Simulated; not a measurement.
# TiSe2Li, B3LYP: a self-consistent calculation at fixed positions

Program: an electronic-structure code (development build), plane waves with its own PAW datasets. The cell is a known structure type with other elements put in, then strained and with its atoms displaced. It was generated, and needn't be a real material.

## Input

Lengths are in Å, energies in eV and positions fractional. Keys for the starting density, mixing and convergence are left out.

```yaml
crystal:
  lattice:
    - [1.749728, 3.116024, -0.014134]
    - [-1.749637, 3.115972, -0.012205]
    - [-0.003452, -0.027204, 6.456257]
  atoms:
    - { symbol: Ti, position: [0.979889, 0.095964, 0.987544], spin: 1.0 }
    - { symbol: Se, position: [0.344506, 0.303622, 0.222358] }
    - { symbol: Se, position: [0.579578, 0.718657, 0.784393] }
    - { symbol: Li, position: [0.993087, 0.008232, 0.482784] }
kpoints:
  mp_grid: { grid: [6, 6, 3], shift: [0, 0, 0] }
magnetization:
  spin_polarized: true
scf:
  occupations: { method: methfessel_paxton, width: 0.1514 }
hamiltonian:
  pseudopotentials: { kind: paw }
  xc: b3lyp
basis:
  ecutwfc: 420
```

## Result

- Free energy: -13672.8087 eV per cell, -3418.2022 eV per atom (its zero depends on the PAW datasets)
- Energy extrapolated to zero smearing: -13672.8087 eV per cell
- Valence electrons: 47
- k-points at the start of the run: 56
- Spin: collinear
- Total spin moment of the cell: about 1.0 μB

Electrons near each atom are the smooth valence density's integral over a sphere (radii in Å: Ti 1.40, Se 1.40, Li 1.40). The spheres may overlap, only waves up to 11 Å⁻¹ are summed, and the values aren't ionic charges. The spin moments are the program's own, from other spheres that don't overlap.

| Atom | Electrons | Spin moment, μB |
|---|---|---|
| Ti 1 | 11.35 | 0.71 |
| Se 2 | 15.34 | 0.00 |
| Se 3 | 15.46 | 0.00 |
| Li 4 | 2.68 | 0.01 |

Long-wave Fourier components of the smooth valence density, as the integral over the cell of the density times exp(-iG·r), in electrons:

| h k l | d, Å | Re | Im |
|---|---|---|---|
| 0 0 1 | 6.456 | 13.6 | 0.40 |
| 0 0 2 | 3.228 | -11.8 | 2.54 |
| 1 1 0 | 3.116 | -1.51 | -5.22 |
| 1 0 0 | 3.051 | -6.81 | -2.90 |
| 0 1 0 | 3.051 | 2.13 | -3.90 |
| 1 1 -1 | 2.816 | -15.7 | -7.33 |
| 1 1 1 | 2.797 | 20.9 | -0.47 |
| 1 0 -1 | 2.764 | 15.4 | 3.21 |
| 0 1 -1 | 2.762 | 22.1 | -4.92 |
| 0 1 1 | 2.755 | -16.4 | -1.70 |
| 1 0 1 | 2.753 | -11.3 | -2.50 |
| 1 1 -2 | 2.251 | 7.39 | -3.45 |
| 1 1 2 | 2.232 | 19.9 | 0.30 |
| 1 0 -2 | 2.223 | 22.6 | 4.07 |

This state isn't known to be the ground state.
